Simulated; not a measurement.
# Ga4Te8Sr2, r2SCAN: a self-consistent calculation at fixed positions

Program: an electronic-structure code (development build), plane waves with its own PAW datasets. The cell is a slab in vacuum. It was generated, and needn't be a real material.

## Input

Lengths are in Å, energies in eV and positions fractional. Keys for the starting density, mixing and convergence are left out.

```yaml
crystal:
  lattice:
    - [6.752736, 0.0, 0.0]
    - [3.393255, -12.583702, 0.0]
    - [0.0, 0.0, 12.332245]
  atoms:
    - { symbol: Ga, position: [0.341908, 0.034474, 0.105398] }
    - { symbol: Ga, position: [0.034856, 0.158264, 0.308603] }
    - { symbol: Ga, position: [0.865713, 0.544866, 0.108082] }
    - { symbol: Ga, position: [0.533017, 0.636487, 0.305438] }
    - { symbol: Te, position: [0.333158, 0.832475, 0.33607] }
    - { symbol: Te, position: [0.571715, 0.879084, 0.083921] }
    - { symbol: Te, position: [0.044543, 0.35751, 0.069827] }
    - { symbol: Te, position: [0.807463, 0.340111, 0.355016] }
    - { symbol: Te, position: [0.444728, 0.128898, 0.272643] }
    - { symbol: Te, position: [0.938362, 0.085607, 0.135537] }
    - { symbol: Te, position: [0.4327, 0.571814, 0.145537] }
    - { symbol: Te, position: [0.908454, 0.647153, 0.283674] }
    - { symbol: Sr, position: [0.807919, 0.887913, 0.305746] }
    - { symbol: Sr, position: [0.601322, 0.291545, 0.095638] }
kpoints:
  mp_grid: { grid: [3, 2, 1], shift: [0.5, 0.5, 0.0] }
magnetization:
  spin_polarized: false
scf:
  occupations: { method: gaussian, width: 0.0123 }
  lower_state_search: "off"
hamiltonian:
  pseudopotentials: { kind: paw }
  xc: r2scan
basis:
  ecutwfc: 500
```

## Result

- Free energy: -78233.8688 eV per cell, -5588.1335 eV per atom (its zero depends on the PAW datasets)
- Energy extrapolated to zero smearing: -78233.8688 eV per cell
- Valence electrons: 200
- k-points at the start of the run: 3
- Spin: not polarised

Electrons near each atom are the smooth valence density's integral over a sphere (radii in Å: Ga 1.40, Te 1.40, Sr 1.40). The spheres may overlap, only waves up to 11 Å⁻¹ are summed, and the values aren't ionic charges.

| Atom | Electrons |
|---|---|
| Ga 1 | 12.26 |
| Ga 2 | 11.97 |
| Ga 3 | 11.87 |
| Ga 4 | 12.15 |
| Te 5 | 14.14 |
| Te 6 | 14.30 |
| Te 7 | 14.14 |
| Te 8 | 14.07 |
| Te 9 | 14.17 |
| Te 10 | 14.25 |
| Te 11 | 14.19 |
| Te 12 | 14.22 |
| Sr 13 | 7.99 |
| Sr 14 | 7.96 |

Long-wave Fourier components of the smooth valence density, as its integral over the cell times exp(-iG·r), in electrons:

| h k l | d, Å | Re | Im |
|---|---|---|---|
| 0 1 0 | 12.584 | 5.08 | -4.24 |
| 0 0 1 | 12.332 | 39.3 | -147 |
| 0 1 1 | 8.808 | 1.14 | -15.7 |
| 0 1 -1 | 8.808 | -2.51 | -4.66 |
| 1 1 0 | 6.524 | -12.2 | -50.9 |
| 1 0 0 | 6.520 | -4.66 | 16.4 |
| 0 2 0 | 6.292 | 3.67 | -19.4 |
| 0 0 2 | 6.166 | -41.2 | -24.4 |
| 1 1 1 | 5.767 | -54.2 | -0.05 |
| 1 1 -1 | 5.767 | 14.2 | -7.45 |
| 1 0 1 | 5.764 | 8.92 | 4.40 |
| 1 0 -1 | 5.764 | -15.0 | -5.06 |
| 0 2 1 | 5.605 | -1.56 | 0.55 |
| 0 2 -1 | 5.605 | 56.6 | -0.12 |

This state isn't known to be the ground state.
